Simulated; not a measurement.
# BiKS2, r2SCAN with spin-orbit coupling: a self-consistent calculation at fixed positions

Program: an electronic-structure code (development build), plane waves with its own PAW datasets. The cell is strained, with displaced atoms. It was generated, and needn't be a real material.

## Input

Lengths are in Å, energies in eV and positions fractional. Keys for the starting density, mixing and convergence are left out.

```yaml
crystal:
  lattice:
    - [2.126946, 3.684623, 0.001869]
    - [-2.128956, 3.685784, 0.001135]
    - [0.001979, -2.45371, 7.587107]
  atoms:
    - { symbol: Bi, position: [0.00599, 0.016565, 0.992719] }
    - { symbol: K, position: [0.509203, 0.489019, 0.492229] }
    - { symbol: S, position: [0.723063, 0.717791, 0.200104] }
    - { symbol: S, position: [0.245957, 0.262001, 0.793134] }
kpoints:
  mp_grid: { grid: [5, 5, 3], shift: [0.5, 0.5, 0.0] }
magnetization:
  noncollinear: true
  spin_orbit: true
scf:
  occupations: { method: fermi_dirac }
hamiltonian:
  pseudopotentials: { kind: paw_fr }
  xc: r2scan
basis:
  ecutwfc: 500
```

## Result

- Free energy: -15733.6768 eV per cell, -3933.4192 eV per atom (its zero depends on the PAW datasets)
- Energy extrapolated to zero smearing: -15733.6766 eV per cell
- Valence electrons: 36
- k-points at the start of the run: 38
- Spin: spinor wavefunctions, with every site's spin moment under 0.01 μB

Electrons near each atom are the smooth valence density's integral over a sphere (radii in Å: Bi 1.40, K 1.40, S 1.32). The spheres may overlap, only waves up to 11 Å⁻¹ are summed, and the values aren't ionic charges.

| Atom | Electrons |
|---|---|
| Bi 1 | 12.60 |
| K 2 | 7.82 |
| S 3 | 5.23 |
| S 4 | 5.24 |

Long-wave Fourier components of the smooth valence density, as the integral over the cell of the density times exp(-iG·r), in electrons:

| h k l | d, Å | Re | Im |
|---|---|---|---|
| 0 0 1 | 7.588 | 8.39 | 0.27 |
| 0 0 2 | 3.794 | 9.38 | 1.20 |
| 0 1 0 | 3.639 | 2.45 | -1.40 |
| 1 0 0 | 3.638 | 2.96 | -0.03 |
| 1 1 -1 | 3.637 | 2.72 | -1.52 |
| 0 1 -1 | 3.507 | 8.03 | -1.52 |
| 1 1 0 | 3.507 | 8.20 | -2.27 |
| 1 0 -1 | 3.505 | 8.17 | -1.86 |
| 0 1 1 | 3.094 | 18.3 | 0.60 |
| 1 0 1 | 3.094 | 18.5 | 0.66 |
| 1 1 -2 | 3.092 | 18.2 | -1.64 |
| 1 1 1 | 2.866 | 0.35 | -1.42 |
| 0 1 -2 | 2.865 | 0.44 | -1.36 |
| 1 0 -2 | 2.863 | 0.29 | -0.34 |

This state isn't known to be the ground state.
